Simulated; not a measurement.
# Pd2Cl4Pt, LDA: a self-consistent calculation at fixed positions

Program: an electronic-structure code (development build), plane waves with its own PAW datasets. The cell is a crystal's, with a point defect. It was generated, and needn't be a real material.

## Input

Lengths are in Å, energies in eV and positions fractional. Keys for the starting density, mixing and convergence are left out.

```yaml
crystal:
  lattice:
    - [4.080001, 0.000574, -3.3e-05]
    - [0.000503, 3.577192, 0.000623]
    - [-9.5e-05, 0.002052, 11.781347]
  atoms:
    - { symbol: Pd, position: [0.99471, 0.508713, 0.004534] }
    - { symbol: Pd, position: [0.510666, 0.993106, 0.501538] }
    - { symbol: Cl, position: [0.162883, 0.020541, 0.129253] }
    - { symbol: Cl, position: [0.32319, 0.514998, 0.627795] }
    - { symbol: Cl, position: [0.672448, 0.498064, 0.373492] }
    - { symbol: Cl, position: [0.827365, 0.968749, 0.867695] }
    - { symbol: Pt, position: [0.181353, 0.410485, 0.273435] }
kpoints:
  mp_grid: { grid: [5, 5, 2], shift: [0.0, 0.0, 0.5] }
magnetization:
  spin_polarized: false
scf:
  occupations: { method: fermi_dirac, width: 0.0145 }
  lower_state_search: "off"
hamiltonian:
  pseudopotentials: { kind: paw }
  xc: lda
basis:
  ecutwfc: 420
```

## Result

- Free energy: -30109.2829 eV per cell, -4301.3261 eV per atom (its zero depends on the PAW datasets)
- Energy extrapolated to zero smearing: -30109.2813 eV per cell
- Valence electrons: 82
- k-points at the start of the run: 25
- Spin: not polarised

Electrons near each atom are the smooth valence density's integral over a sphere (radii in Å: Pd 1.40, Cl 1.28, Pt 1.40). The spheres may overlap, only waves up to 11 Å⁻¹ are summed, and the values aren't ionic charges.

| Atom | Electrons |
|---|---|
| Pd 1 | 17.12 |
| Pd 2 | 17.15 |
| Cl 3 | 6.39 |
| Cl 4 | 6.10 |
| Cl 5 | 6.33 |
| Cl 6 | 6.08 |
| Pt 7 | 17.03 |

Long-wave Fourier components of the smooth valence density, as its integral over the cell times exp(-iG·r), in electrons:

| h k l | d, Å | Re | Im |
|---|---|---|---|
| 0 0 1 | 11.781 | -2.74 | -17.2 |
| 0 0 2 | 5.891 | 15.6 | 3.29 |
| 1 0 0 | 4.080 | 6.01 | -10.8 |
| 0 0 3 | 3.927 | 5.14 | 11.0 |
| 1 0 -1 | 3.855 | 43.9 | 7.43 |
| 1 0 1 | 3.855 | 20.4 | -4.56 |
| 0 1 0 | 3.577 | -10.5 | -4.71 |
| 0 1 1 | 3.423 | -20.5 | 11.6 |
| 0 1 -1 | 3.423 | -5.25 | -9.48 |
| 1 0 -2 | 3.354 | 5.52 | 10.8 |
| 1 0 2 | 3.354 | -15.4 | 12.2 |
| 0 1 2 | 3.058 | 9.63 | 4.62 |
| 0 1 -2 | 3.057 | 7.61 | 8.82 |
| 0 0 4 | 2.945 | 18.4 | -7.85 |

This state isn't known to be the ground state.
